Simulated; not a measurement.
# O6K2MoMn, a composed functional: a self-consistent calculation at fixed positions

Program: an electronic-structure code (development build), plane waves with its own PAW datasets. The cell is a known structure type with other elements put in, at an estimated volume. It was generated, and needn't be a real material.

## Input

Lengths are in Å, energies in eV and positions fractional. Keys for the starting density, mixing and convergence are left out.

```yaml
crystal:
  lattice:
    - [0.0, 4.07822942, 4.07822942]
    - [4.07822942, 0.0, 4.07822942]
    - [4.07822942, 4.07822942, 0.0]
  atoms:
    - { symbol: O, position: [0.736, 0.264, 0.264] }
    - { symbol: O, position: [0.264, 0.736, 0.264] }
    - { symbol: O, position: [0.264, 0.736, 0.736] }
    - { symbol: O, position: [0.736, 0.264, 0.736] }
    - { symbol: O, position: [0.264, 0.264, 0.736] }
    - { symbol: O, position: [0.736, 0.736, 0.264] }
    - { symbol: K, position: [0.25, 0.25, 0.25] }
    - { symbol: K, position: [0.75, 0.75, 0.75] }
    - { symbol: Mo, position: [0.5, 0.5, 0.5] }
    - { symbol: Mn, position: [0.0, 0.0, 0.0] }
kpoints:
  mp_grid: { grid: [4, 4, 4], shift: [0.0, 0.0, 0.0] }
magnetization:
  spin_polarized: false
scf:
  occupations: { method: fermi_dirac, width: 0.0195 }
  lower_state_search: "off"
hamiltonian:
  pseudopotentials: { kind: paw }
  xc: { exchange: { rpw86: 0.37, b88: 0.63 }, correlation: pbe }
basis:
  ecutwfc: 420
```

## Result

- Free energy: -15409.8314 eV per cell, -1540.9831 eV per atom (its zero depends on the PAW datasets)
- Energy extrapolated to zero smearing: -15409.8209 eV per cell
- Valence electrons: 83
- k-points at the start of the run: 8
- Spin: not polarised

Electrons near each atom are the smooth valence density's integral over a sphere (radii in Å: O 0.95, K 1.40, Mo 1.40, Mn 1.40). The spheres may overlap, only waves up to 11 Å⁻¹ are summed, and the values aren't ionic charges.

| Atom | Electrons |
|---|---|
| O 1 | 5.62 |
| O 2 | 5.62 |
| O 3 | 5.62 |
| O 4 | 5.62 |
| O 5 | 5.62 |
| O 6 | 5.62 |
| K 7 | 7.89 |
| K 8 | 7.89 |
| Mo 9 | 13.61 |
| Mn 10 | 14.14 |

Long-wave Fourier components of the smooth valence density, as its integral over the cell times exp(-iG·r), in electrons:

| h k l | d, Å | Re | Im |
|---|---|---|---|
| 0 0 1 | 4.709 | -0.79 | 0.00 |
| 0 1 0 | 4.709 | -0.79 | 0.00 |
| 1 0 0 | 4.709 | -0.79 | 0.00 |
| 1 1 1 | 4.709 | -0.79 | 0.00 |
| 0 1 1 | 4.078 | 19.2 | 0.00 |
| 1 0 1 | 4.078 | 19.2 | 0.00 |
| 1 1 0 | 4.078 | 19.2 | 0.00 |
| 1 2 1 | 2.884 | 18.4 | 0.00 |
| 2 1 1 | 2.884 | 18.4 | 0.00 |
| 0 1 -1 | 2.884 | 18.4 | 0.00 |
| 1 0 -1 | 2.884 | 18.4 | 0.00 |
| 1 1 2 | 2.884 | 18.4 | 0.00 |
| 1 -1 0 | 2.884 | 18.4 | 0.00 |
| 0 1 2 | 2.459 | 3.67 | 0.00 |

This state isn't known to be the ground state.
